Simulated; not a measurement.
# Li3Gd4, r2SCAN: a self-consistent calculation at fixed positions

Program: an electronic-structure code (development build), plane waves with its own PAW datasets. The system is an isolated atom, molecule or cluster in a periodic box.

## Input

Lengths are in Å, energies in eV and positions fractional. Keys for the starting density, mixing and convergence are left out.

```yaml
crystal:
  lattice:
    - [14.117322, 0.0, 0.0]
    - [0.0, 14.708328, 0.0]
    - [0.0, 0.0, 15.234004]
  atoms:
    - { symbol: Li, position: [0.540579698, 0.546978373, 0.49659941] }
    - { symbol: Gd, position: [0.511773541, 0.33265004, 0.507599661] }
    - { symbol: Li, position: [0.485240136, 0.431308057, 0.363360783] }
    - { symbol: Gd, position: [0.346576063, 0.556337149, 0.396260565] }
    - { symbol: Gd, position: [0.653423937, 0.517105581, 0.321171355] }
    - { symbol: Li, position: [0.396273354, 0.66734996, 0.532210613] }
    - { symbol: Gd, position: [0.426495795, 0.563995672, 0.678828645] }
kpoints:
  mp_grid: { grid: [1, 1, 1], shift: [0.0, 0.0, 0.0] }
magnetization:
  spin_polarized: false
scf:
  occupations: { method: gaussian, width: 0.0146 }
hamiltonian:
  pseudopotentials: { kind: paw }
  xc: r2scan
total_charge: -1
basis:
  ecutwfc: 500
```

## Result

- Free energy: -37958.8930 eV per cell, -5422.6990 eV per atom (its zero depends on the PAW datasets)
- Energy extrapolated to zero smearing: -37958.8930 eV per cell
- Valence electrons: 82
- k-points at the start of the run: 1
- Spin: not polarised

Electrons near each atom are the smooth valence density's integral over a sphere (radii in Å: Li 1.40, Gd 1.40). The spheres may overlap, only waves up to 11 Å⁻¹ are summed, and the values aren't ionic charges.

| Atom | Electrons |
|---|---|
| Li 1 | 2.64 |
| Gd 2 | 15.80 |
| Li 3 | 2.76 |
| Gd 4 | 15.85 |
| Gd 5 | 15.81 |
| Li 6 | 2.57 |
| Gd 7 | 15.80 |

Long-wave Fourier components of the smooth valence density, as its integral over the cell times exp(-iG·r), in electrons:

| h k l | d, Å | Re | Im |
|---|---|---|---|
| 0 0 1 | 15.234 | -54.6 | -11.5 |
| 0 1 0 | 14.708 | -65.7 | 1.82 |
| 1 0 0 | 14.117 | -61.4 | -7.84 |
| 0 1 1 | 10.581 | 39.4 | 15.8 |
| 0 1 -1 | 10.581 | 42.7 | -8.37 |
| 1 0 1 | 10.355 | 53.3 | 10.3 |
| 1 0 -1 | 10.355 | 31.4 | 6.17 |
| 1 1 0 | 10.185 | 55.9 | 8.66 |
| 1 -1 0 | 10.185 | 38.9 | 3.25 |
| 1 1 1 | 8.467 | -44.5 | -15.0 |
| 1 1 -1 | 8.467 | -29.4 | -12.1 |
| 1 -1 1 | 8.467 | -37.3 | -4.74 |
| 1 -1 -1 | 8.467 | -10.5 | 4.26 |
| 0 0 2 | 7.617 | 5.20 | 15.8 |

This state isn't known to be the ground state.
